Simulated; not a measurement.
# WFeBa2O6, PBE: a self-consistent calculation at fixed positions

Program: an electronic-structure code (development build), plane waves with its own PAW datasets. The cell is strained, with displaced atoms. It was generated, and needn't be a real material.

## Input

Lengths are in Å, energies in eV and positions fractional. Keys for the starting density, mixing and convergence are left out.

```yaml
crystal:
  lattice:
    - [-2.855694, 2.980246, 4.033978]
    - [2.959752, -2.908516, 4.056875]
    - [2.818633, 2.871455, -3.983174]
  atoms:
    - { symbol: W, position: [0.004274, 0.971394, 0.993959] }
    - { symbol: Fe, position: [0.498629, 0.476769, 0.995255] }
    - { symbol: Ba, position: [0.769646, 0.248347, 0.480669] }
    - { symbol: Ba, position: [0.23985, 0.73886, 0.503241] }
    - { symbol: O, position: [0.276857, 0.233327, 0.501015] }
    - { symbol: O, position: [0.242808, 0.740056, 0.988116] }
    - { symbol: O, position: [0.751006, 0.773823, 0.501609] }
    - { symbol: O, position: [0.765213, 0.241835, 0.023941] }
    - { symbol: O, position: [0.273339, 0.249922, 0.032829] }
    - { symbol: O, position: [0.768167, 0.750685, 0.990086] }
kpoints:
  mp_grid: { grid: [4, 4, 5], shift: [0.5, 0.5, 0.0] }
magnetization:
  spin_polarized: false
scf:
  occupations: { method: fermi_dirac }
  lower_state_search: "off"
hamiltonian:
  pseudopotentials: { kind: paw }
  xc: pbe
basis:
  ecutwfc: 420
```

## Result

- Free energy: -30175.9899 eV per cell, -3017.5990 eV per atom (its zero depends on the PAW datasets)
- Energy extrapolated to zero smearing: -30175.9594 eV per cell
- Valence electrons: 86
- k-points at the start of the run: 40
- Spin: not polarised

Electrons near each atom are the smooth valence density's integral over a sphere (radii in Å: W 1.40, Fe 1.40, Ba 1.40, O 0.95). The spheres may overlap, only waves up to 11 Å⁻¹ are summed, and the values aren't ionic charges.

| Atom | Electrons |
|---|---|
| W 1 | 12.99 |
| Fe 2 | 15.76 |
| Ba 3 | 7.42 |
| Ba 4 | 7.40 |
| O 5 | 5.65 |
| O 6 | 5.69 |
| O 7 | 5.65 |
| O 8 | 5.65 |
| O 9 | 5.66 |
| O 10 | 5.75 |

Long-wave Fourier components of the smooth valence density, as its integral over the cell times exp(-iG·r), in electrons:

| h k l | d, Å | Re | Im |
|---|---|---|---|
| 1 0 0 | 4.781 | -2.51 | -0.36 |
| 0 1 0 | 4.759 | -2.43 | -0.33 |
| 0 1 -1 | 4.701 | -0.91 | 0.00 |
| 1 0 -1 | 4.644 | -3.74 | -0.37 |
| 1 -1 0 | 4.138 | 21.5 | -4.12 |
| 0 0 1 | 4.084 | 21.8 | -0.85 |
| 1 1 -1 | 4.044 | 22.1 | 3.40 |
| 1 -1 1 | 2.925 | 15.7 | -2.56 |
| 1 1 0 | 2.919 | 15.6 | 5.30 |
| 0 2 -1 | 2.901 | 14.8 | 3.06 |
| 1 -1 -1 | 2.888 | 15.2 | -3.90 |
| 2 0 -1 | 2.884 | 15.2 | -1.11 |
| 1 1 -2 | 2.830 | 15.0 | 2.67 |
| 2 -1 0 | 2.499 | -8.75 | 0.54 |

This state isn't known to be the ground state.
